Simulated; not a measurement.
# C4K2Cu2Cl, r2SCAN: a self-consistent calculation at fixed positions

Program: an electronic-structure code (development build), plane waves with its own PAW datasets. The cell is a crystal's, with a point defect. It was generated, and needn't be a real material.

## Input

Lengths are in Å, energies in eV and positions fractional. Keys for the starting density, mixing and convergence are left out.

```yaml
crystal:
  lattice:
    - [5.169416, 0.074741, -0.014622]
    - [0.074741, 5.224546, -0.094649]
    - [-0.022656, -0.146659, 8.160306]
  atoms:
    - { symbol: C, position: [0.121869, 0.509149, 0.494749] }
    - { symbol: C, position: [0.497994, 0.123344, 0.003403] }
    - { symbol: C, position: [0.881402, 0.49967, 0.501608] }
    - { symbol: C, position: [0.496581, 0.877847, 0.003951] }
    - { symbol: K, position: [0.986289, 0.999703, 0.247898] }
    - { symbol: K, position: [0.984173, 0.992293, 0.746526] }
    - { symbol: Cu, position: [0.506394, 0.496359, 0.997321] }
    - { symbol: Cu, position: [0.50339, 0.49049, 0.500733] }
    - { symbol: Cl, position: [0.552748, 0.962532, 0.508756] }
kpoints:
  mp_grid: { grid: [4, 4, 3], shift: [0.0, 0.0, 0.5] }
magnetization:
  spin_polarized: false
scf:
  occupations: { method: fermi_dirac }
  lower_state_search: "off"
hamiltonian:
  pseudopotentials: { kind: paw }
  xc: r2scan
basis:
  ecutwfc: 500
```

## Result

- Free energy: -18436.1386 eV per cell, -2048.4598 eV per atom (its zero depends on the PAW datasets)
- Energy extrapolated to zero smearing: -18436.0961 eV per cell
- Valence electrons: 79
- k-points at the start of the run: 26
- Spin: not polarised

Electrons near each atom are the smooth valence density's integral over a sphere (radii in Å: C 1.06, K 1.40, Cu 1.40, Cl 1.28). The spheres may overlap, only waves up to 11 Å⁻¹ are summed, and the values aren't ionic charges.

| Atom | Electrons |
|---|---|
| C 1 | 4.23 |
| C 2 | 4.14 |
| C 3 | 4.23 |
| C 4 | 4.12 |
| K 5 | 7.80 |
| K 6 | 7.81 |
| Cu 7 | 18.56 |
| Cu 8 | 18.58 |
| Cl 9 | 6.18 |

Long-wave Fourier components of the smooth valence density, as its integral over the cell times exp(-iG·r), in electrons:

| h k l | d, Å | Re | Im |
|---|---|---|---|
| 0 0 1 | 8.156 | -6.51 | 0.48 |
| 0 1 0 | 5.220 | -16.5 | 0.42 |
| 1 0 0 | 5.168 | -27.4 | 4.01 |
| 0 1 -1 | 4.471 | 6.15 | -0.69 |
| 1 0 -1 | 4.375 | -6.05 | -0.88 |
| 1 0 1 | 4.356 | -6.61 | -1.94 |
| 0 1 1 | 4.327 | 5.38 | -0.88 |
| 0 0 2 | 4.078 | 36.8 | -0.72 |
| 1 1 0 | 3.726 | 30.6 | 2.28 |
| 1 -1 0 | 3.621 | 30.8 | 0.80 |
| 1 1 -1 | 3.427 | 4.45 | -1.64 |
| 1 1 1 | 3.353 | 3.80 | -1.25 |
| 1 -1 1 | 3.336 | 3.82 | -1.65 |
| 1 -1 -1 | 3.284 | 3.42 | -2.17 |

This state isn't known to be the ground state.
